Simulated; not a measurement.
# Si2, PBE: a self-consistent calculation at fixed positions

Program: an electronic-structure code (development build), plane waves with its own PAW datasets. The cell matches entry 4104917 of the Crystallography Open Database, at 0.993 times its volume per atom.

## Input

Lengths are in Å, energies in eV and positions fractional. Keys for the starting density, mixing and convergence are left out.

```yaml
crystal:
  lattice:
    - [0.0, 2.708806, 2.708806]
    - [2.708806, 0.0, 2.708806]
    - [2.708806, 2.708806, 0.0]
  atoms:
    - { symbol: Si, position: [0.0, 0.0, 0.0] }
    - { symbol: Si, position: [0.25, 0.25, 0.25] }
kpoints:
  mp_grid: { grid: [6, 6, 6], shift: [0.0, 0.0, 0.0] }
magnetization:
  spin_polarized: false
scf:
  occupations: { method: fermi_dirac }
  lower_state_search: "off"
hamiltonian:
  pseudopotentials: { kind: paw }
  xc: pbe
basis:
  ecutwfc: 420
```

## Result

- Free energy: -1271.5869 eV per cell, -635.7934 eV per atom (its zero depends on the PAW datasets)
- Energy extrapolated to zero smearing: -1271.5860 eV per cell
- Valence electrons: 8
- k-points at the start of the run: 16
- Spin: not polarised

Electrons near each atom are the smooth valence density's integral over a sphere (radii in Å: Si 1.40). The spheres may overlap, only waves up to 11 Å⁻¹ are summed, and the values aren't ionic charges.

| Atom | Electrons |
|---|---|
| Si 1 | 3.60 |
| Si 2 | 3.60 |

Long-wave Fourier components of the smooth valence density, as its integral over the cell times exp(-iG·r), in electrons:

| h k l | d, Å | Re | Im |
|---|---|---|---|
| 0 0 1 | 3.128 | 1.25 | -1.25 |
| 0 1 0 | 3.128 | 1.25 | -1.25 |
| 1 0 0 | 3.128 | 1.25 | -1.25 |
| 1 1 1 | 3.128 | 1.25 | 1.25 |
| 0 1 -1 | 1.915 | -0.08 | 0.00 |
| 1 0 -1 | 1.915 | -0.08 | 0.00 |
| 1 1 2 | 1.915 | -0.08 | 0.00 |
| 1 2 1 | 1.915 | -0.08 | 0.00 |
| 1 -1 0 | 1.915 | -0.08 | 0.00 |
| 2 1 1 | 1.915 | -0.08 | 0.00 |
| 0 1 2 | 1.633 | -0.25 | -0.25 |
| 0 2 1 | 1.633 | -0.25 | -0.25 |
| 1 0 2 | 1.633 | -0.25 | -0.25 |
| 1 1 -1 | 1.633 | -0.25 | 0.25 |

This state isn't known to be the ground state.
